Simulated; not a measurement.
# Mg2V2Se6, HSE06: a self-consistent calculation at fixed positions

Program: an electronic-structure code (development build), plane waves with its own PAW datasets. The cell is a known structure type with other elements put in, at an estimated volume. It was generated, and needn't be a real material.

## Input

Lengths are in Å, energies in eV and positions fractional. Keys for the starting density, mixing and convergence are left out.

```yaml
crystal:
  lattice:
    - [6.814445, 0.0, 0.0]
    - [3.407223, -6.516809, 0.0]
    - [0.0, 0.0, -6.875532]
  atoms:
    - { symbol: Mg, position: [0.4267, 0.1466, 0.0] }
    - { symbol: Mg, position: [0.5733, 0.8534, 0.5] }
    - { symbol: V, position: [0.0686, 0.8628, 0.989] }
    - { symbol: V, position: [0.9314, 0.1372, 0.489] }
    - { symbol: Se, position: [0.2333, 0.01, 0.736] }
    - { symbol: Se, position: [0.7667, 0.99, 0.236] }
    - { symbol: Se, position: [0.7567, 0.01, 0.736] }
    - { symbol: Se, position: [0.2433, 0.99, 0.236] }
    - { symbol: Se, position: [0.233, 0.534, 0.975] }
    - { symbol: Se, position: [0.767, 0.466, 0.475] }
kpoints:
  mp_grid: { grid: [2, 2, 2], shift: [0, 0, 0] }
magnetization:
  spin_polarized: false
scf:
  occupations: { method: fermi_dirac }
hamiltonian:
  pseudopotentials: { kind: paw }
  xc: hse06
basis:
  ecutwfc: 420
```

## Result

The hybrid ran on the mesh above. Its free energy and density were then corrected to a 3×3×3 mesh, by adding the change that a PBE run showed between the two meshes.

- Free energy: -42499.8236 eV per cell, -4249.9824 eV per atom (its zero depends on the PAW datasets)
- Valence electrons: 142
- k-points at the start of the run: 6
- Spin: not polarised

Electrons near each atom are the smooth valence density's integral over a sphere (radii in Å: Mg 1.40, V 1.40, Se 1.40). The spheres may overlap, only waves up to 11 Å⁻¹ are summed, and the values aren't ionic charges.

| Atom | Electrons |
|---|---|
| Mg 1 | 8.96 |
| Mg 2 | 8.96 |
| V 3 | 12.31 |
| V 4 | 12.31 |
| Se 5 | 15.17 |
| Se 6 | 15.17 |
| Se 7 | 15.17 |
| Se 8 | 15.17 |
| Se 9 | 15.16 |
| Se 10 | 15.16 |

Long-wave Fourier components of the smooth valence density, as its integral over the cell times exp(-iG·r), in electrons:

| h k l | d, Å | Re | Im |
|---|---|---|---|
| 0 1 0 | 6.517 | 55.4 | 0.00 |
| 1 0 0 | 6.039 | 12.1 | 0.00 |
| 1 1 0 | 6.039 | 12.1 | 0.00 |
| 0 1 1 | 4.730 | 1.39 | 8.77 |
| 0 1 -1 | 4.730 | -1.39 | 8.77 |
| 1 0 1 | 4.537 | 4.62 | -42.0 |
| 1 0 -1 | 4.537 | -4.62 | -42.0 |
| 1 1 1 | 4.537 | -4.62 | 42.0 |
| 1 1 -1 | 4.537 | 4.62 | 42.0 |
| 1 2 0 | 3.663 | -2.16 | 0.00 |
| 1 -1 0 | 3.663 | -2.16 | 0.00 |
| 0 0 2 | 3.438 | 8.32 | 1.40 |
| 2 1 0 | 3.407 | 9.20 | 0.00 |
| 0 2 0 | 3.258 | 59.7 | 0.00 |

This state isn't known to be the ground state.
